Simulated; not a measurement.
# Zr4Sn2Zn10, r2SCAN: a self-consistent calculation at fixed positions

Program: an electronic-structure code (development build), plane waves with its own PAW datasets. The cell is a known structure type with other elements put in, at an estimated volume. It was generated, and needn't be a real material.

## Input

Lengths are in Å, energies in eV and positions fractional. Keys for the starting density, mixing and convergence are left out.

```yaml
crystal:
  lattice:
    - [4.192143, 0.0, 0.0]
    - [2.096072, -7.741789, 0.0]
    - [0.0, 0.0, -8.472323]
  atoms:
    - { symbol: Zr, position: [0.79454, 0.41092, 0.75] }
    - { symbol: Zr, position: [0.20546, 0.58908, 0.25] }
    - { symbol: Zr, position: [0.0, 0.0, 0.0] }
    - { symbol: Zr, position: [0.0, 0.0, 0.5] }
    - { symbol: Sn, position: [0.44396, 0.11208, 0.75] }
    - { symbol: Sn, position: [0.55604, 0.88792, 0.25] }
    - { symbol: Zn, position: [0.18546, 0.62908, 0.8919] }
    - { symbol: Zn, position: [0.81454, 0.37092, 0.3919] }
    - { symbol: Zn, position: [0.81454, 0.37092, 0.1081] }
    - { symbol: Zn, position: [0.18546, 0.62908, 0.6081] }
    - { symbol: Zn, position: [0.34409, 0.31182, 0.98378] }
    - { symbol: Zn, position: [0.65591, 0.68818, 0.48378] }
    - { symbol: Zn, position: [0.65591, 0.68818, 0.01622] }
    - { symbol: Zn, position: [0.34409, 0.31182, 0.51622] }
    - { symbol: Zn, position: [0.60342, 0.79316, 0.75] }
    - { symbol: Zn, position: [0.39658, 0.20684, 0.25] }
kpoints:
  mp_grid: { grid: [5, 3, 2], shift: [0.5, 0.5, 0.5] }
magnetization:
  spin_polarized: false
scf:
  occupations: { method: fermi_dirac }
  lower_state_search: "off"
hamiltonian:
  pseudopotentials: { kind: paw }
  xc: r2scan
basis:
  ecutwfc: 500
```

## Result

- Free energy: -62118.5867 eV per cell, -3882.4117 eV per atom (its zero depends on the PAW datasets)
- Energy extrapolated to zero smearing: -62118.4874 eV per cell
- Valence electrons: 196
- k-points at the start of the run: 8
- Spin: not polarised

Electrons near each atom are the smooth valence density's integral over a sphere (radii in Å: Zr 1.40, Sn 1.40, Zn 1.40). The spheres may overlap, only waves up to 11 Å⁻¹ are summed, and the values aren't ionic charges.

| Atom | Electrons |
|---|---|
| Zr 1 | 9.91 |
| Zr 2 | 9.91 |
| Zr 3 | 9.78 |
| Zr 4 | 9.78 |
| Sn 5 | 12.62 |
| Sn 6 | 12.62 |
| Zn 7 | 11.65 |
| Zn 8 | 11.65 |
| Zn 9 | 11.65 |
| Zn 10 | 11.65 |
| Zn 11 | 11.73 |
| Zn 12 | 11.73 |
| Zn 13 | 11.73 |
| Zn 14 | 11.73 |
| Zn 15 | 11.60 |
| Zn 16 | 11.60 |

Long-wave Fourier components of the smooth valence density, as its integral over the cell times exp(-iG·r), in electrons:

| h k l | d, Å | Re | Im |
|---|---|---|---|
| 0 1 0 | 7.742 | -19.5 | 0.00 |
| 0 1 1 | 5.715 | -10.7 | 0.00 |
| 0 1 -1 | 5.715 | 10.7 | 0.00 |
| 0 0 2 | 4.236 | 6.47 | 0.00 |
| 1 0 0 | 4.046 | -20.9 | 0.00 |
| 1 1 0 | 4.046 | -20.9 | 0.00 |
| 0 2 0 | 3.871 | -20.8 | 0.00 |
| 0 1 2 | 3.716 | -12.2 | 0.00 |
| 0 1 -2 | 3.716 | -12.2 | 0.00 |
| 1 0 1 | 3.651 | 6.19 | 0.00 |
| 1 0 -1 | 3.651 | -6.19 | 0.00 |
| 1 1 1 | 3.651 | -6.20 | 0.00 |
| 1 1 -1 | 3.651 | 6.20 | 0.00 |
| 0 2 1 | 3.521 | 16.8 | 0.00 |

This state isn't known to be the ground state.
